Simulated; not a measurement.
# Pt3Lu, PBE: a self-consistent calculation at fixed positions

Program: an electronic-structure code (development build), plane waves with its own PAW datasets. The cell is a known structure type with other elements put in, then strained and with its atoms displaced. It was generated, and needn't be a real material.

## Input

Lengths are in Å, energies in eV and positions fractional. Keys for the starting density, mixing and convergence are left out.

```yaml
crystal:
  lattice:
    - [4.055765, -0.023463, -0.068623]
    - [-0.023463, 4.038339, 0.054013]
    - [-0.068623, 0.054013, 4.211318]
  atoms:
    - { symbol: Pt, position: [0.024127, 0.469566, 0.539027] }
    - { symbol: Pt, position: [0.497102, 0.007727, 0.515431] }
    - { symbol: Pt, position: [0.521747, 0.523662, 0.999543] }
    - { symbol: Lu, position: [0.967713, 0.021436, 0.996538] }
kpoints:
  mp_grid: { grid: [5, 5, 4], shift: [0.5, 0.5, 0.0] }
magnetization:
  spin_polarized: false
scf:
  occupations: { method: fermi_dirac }
  lower_state_search: "off"
hamiltonian:
  pseudopotentials: { kind: paw }
  xc: pbe
basis:
  ecutwfc: 420
```

## Result

- Free energy: -52304.9880 eV per cell, -13076.2470 eV per atom (its zero depends on the PAW datasets)
- Energy extrapolated to zero smearing: -52304.9347 eV per cell
- Valence electrons: 79
- k-points at the start of the run: 51
- Spin: not polarised

Electrons near each atom are the smooth valence density's integral over a sphere (radii in Å: Pt 1.40, Lu 1.40). The spheres may overlap, only waves up to 11 Å⁻¹ are summed, and the values aren't ionic charges.

| Atom | Electrons |
|---|---|
| Pt 1 | 17.04 |
| Pt 2 | 17.01 |
| Pt 3 | 17.03 |
| Lu 4 | 23.19 |

Long-wave Fourier components of the smooth valence density, as its integral over the cell times exp(-iG·r), in electrons:

| h k l | d, Å | Re | Im |
|---|---|---|---|
| 0 0 1 | 4.208 | 6.89 | 5.18 |
| 1 0 0 | 4.054 | 5.98 | 3.61 |
| 0 1 0 | 4.037 | 6.60 | -3.90 |
| 1 0 -1 | 2.969 | 6.15 | 4.81 |
| 0 1 1 | 2.952 | 6.46 | 0.63 |
| 1 -1 0 | 2.876 | 6.04 | 8.53 |
| 0 1 -1 | 2.876 | 5.26 | 2.86 |
| 1 0 1 | 2.873 | 6.79 | 8.38 |
| 1 1 0 | 2.845 | 5.90 | -1.89 |
| 1 -1 -1 | 2.422 | 39.6 | 5.26 |
| 1 1 -1 | 2.362 | 38.5 | 1.20 |
| 1 1 1 | 2.352 | 38.5 | -3.70 |
| 1 -1 1 | 2.330 | 36.3 | 0.44 |
| 0 0 2 | 2.104 | 33.0 | -3.99 |

This state isn't known to be the ground state.
